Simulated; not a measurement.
# RbF6HCs2, PBE: a self-consistent calculation at fixed positions

Program: an electronic-structure code (development build), plane waves with its own PAW datasets. The cell is a known structure type with other elements put in, at an estimated volume. It was generated, and needn't be a real material.

## Input

Lengths are in Å, energies in eV and positions fractional. Keys for the starting density, mixing and convergence are left out.

```yaml
crystal:
  lattice:
    - [0.0, 4.681916, 4.681916]
    - [4.681916, 0.0, 4.681916]
    - [4.681916, 4.681916, 0.0]
  atoms:
    - { symbol: Rb, position: [0.5, 0.5, 0.5] }
    - { symbol: F, position: [0.77, 0.23, 0.23] }
    - { symbol: F, position: [0.23, 0.77, 0.23] }
    - { symbol: F, position: [0.23, 0.77, 0.77] }
    - { symbol: F, position: [0.77, 0.23, 0.77] }
    - { symbol: F, position: [0.23, 0.23, 0.77] }
    - { symbol: F, position: [0.77, 0.77, 0.23] }
    - { symbol: H, position: [0.0, 0.0, 0.0] }
    - { symbol: Cs, position: [0.25, 0.25, 0.25] }
    - { symbol: Cs, position: [0.75, 0.75, 0.75] }
kpoints:
  mp_grid: { grid: [4, 4, 4], shift: [0.0, 0.0, 0.0] }
magnetization:
  spin_polarized: false
scf:
  occupations: { method: fermi_dirac }
  lower_state_search: "off"
hamiltonian:
  pseudopotentials: { kind: paw }
  xc: pbe
basis:
  ecutwfc: 420
```

## Result

- Free energy: -19473.0491 eV per cell, -1947.3049 eV per atom (its zero depends on the PAW datasets)
- Energy extrapolated to zero smearing: -19472.7821 eV per cell
- Valence electrons: 70
- k-points at the start of the run: 8
- Spin: not polarised

Electrons near each atom are the smooth valence density's integral over a sphere (radii in Å: Rb 1.40, F 0.96, H 0.66, Cs 1.40). The spheres may overlap, only waves up to 11 Å⁻¹ are summed, and the values aren't ionic charges.

| Atom | Electrons |
|---|---|
| Rb 1 | 7.54 |
| F 2 | 6.52 |
| F 3 | 6.52 |
| F 4 | 6.52 |
| F 5 | 6.52 |
| F 6 | 6.52 |
| F 7 | 6.52 |
| H 8 | 0.23 |
| Cs 9 | 6.68 |
| Cs 10 | 6.68 |

Long-wave Fourier components of the smooth valence density, as its integral over the cell times exp(-iG·r), in electrons:

| h k l | d, Å | Re | Im |
|---|---|---|---|
| 0 0 1 | 5.406 | -1.14 | 0.00 |
| 0 1 0 | 5.406 | -1.14 | 0.00 |
| 1 0 0 | 5.406 | -1.14 | 0.00 |
| 1 1 1 | 5.406 | -1.14 | 0.00 |
| 0 1 1 | 4.682 | 9.12 | 0.00 |
| 1 0 1 | 4.682 | 9.12 | 0.00 |
| 1 1 0 | 4.682 | 9.12 | 0.00 |
| 0 1 -1 | 3.311 | 1.51 | 0.00 |
| 1 0 -1 | 3.311 | 1.51 | 0.00 |
| 1 1 2 | 3.311 | 1.51 | 0.00 |
| 1 2 1 | 3.311 | 1.51 | 0.00 |
| 1 -1 0 | 3.311 | 1.51 | 0.00 |
| 2 1 1 | 3.311 | 1.51 | 0.00 |
| 0 1 2 | 2.823 | -4.82 | 0.00 |

This state isn't known to be the ground state.
